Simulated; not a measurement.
# CaMg2Sb2, a composed functional: a self-consistent calculation at fixed positions

Program: an electronic-structure code (development build), plane waves with its own PAW datasets. The cell is disordered. It was generated, and needn't be a real material.

## Input

Lengths are in Å, energies in eV and positions fractional. Keys for the starting density, mixing and convergence are left out.

```yaml
crystal:
  lattice:
    - [4.977797, 0.229722, -0.306189]
    - [0.848692, 5.572531, 0.217167]
    - [0.198921, 0.505817, 5.597605]
  atoms:
    - { symbol: Ca, position: [0.664194, 0.894386, 0.255853] }
    - { symbol: Mg, position: [0.272373, 0.536482, 0.404619] }
    - { symbol: Mg, position: [0.959235, 0.748243, 0.790523] }
    - { symbol: Sb, position: [0.386477, 0.055304, 0.719193] }
    - { symbol: Sb, position: [0.040553, 0.256399, 0.084384] }
kpoints:
  mp_grid: { grid: [4, 4, 3], shift: [0.5, 0.5, 0.5] }
magnetization:
  spin_polarized: false
scf:
  occupations: { method: gaussian, width: 0.0537 }
  lower_state_search: "off"
hamiltonian:
  pseudopotentials: { kind: paw }
  xc:
    exchange: { pbe: { weight: 1.0, kappa: 0.999, mu: 0.1695 } }
    correlation: { pbe: { weight: 1.0, beta: 0.0554 } }
basis:
  ecutwfc: 420
```

## Result

- Free energy: -18538.6283 eV per cell, -3707.7257 eV per atom (its zero depends on the PAW datasets)
- Energy extrapolated to zero smearing: -18538.6262 eV per cell
- Valence electrons: 60
- k-points at the start of the run: 24
- Spin: not polarised

Electrons near each atom are the smooth valence density's integral over a sphere (radii in Å: Ca 1.40, Mg 1.40, Sb 1.40). The spheres may overlap, only waves up to 11 Å⁻¹ are summed, and the values aren't ionic charges.

| Atom | Electrons |
|---|---|
| Ca 1 | 8.47 |
| Mg 2 | 8.83 |
| Mg 3 | 8.84 |
| Sb 4 | 13.12 |
| Sb 5 | 13.09 |

Long-wave Fourier components of the smooth valence density, as the integral over the cell of the density times exp(-iG·r), in electrons:

| h k l | d, Å | Re | Im |
|---|---|---|---|
| 0 0 1 | 5.568 | 3.13 | 1.52 |
| 0 1 0 | 5.481 | 9.00 | -1.26 |
| 1 0 0 | 4.893 | 5.62 | -10.5 |
| 0 1 1 | 4.210 | -0.57 | 0.73 |
| 1 1 0 | 4.072 | -19.1 | 3.12 |
| 1 0 -1 | 3.767 | 8.37 | 7.48 |
| 0 1 -1 | 3.659 | 7.96 | -16.6 |
| 1 0 1 | 3.590 | 17.2 | 4.03 |
| 1 1 1 | 3.390 | -5.23 | -16.5 |
| 1 -1 0 | 3.337 | -0.89 | 7.17 |
| 1 1 -1 | 3.192 | -1.07 | -5.92 |
| 1 -1 -1 | 3.024 | -24.8 | 5.36 |
| 0 0 2 | 2.784 | -12.2 | -0.34 |
| 0 2 0 | 2.740 | -1.26 | -2.62 |

This state isn't known to be the ground state.
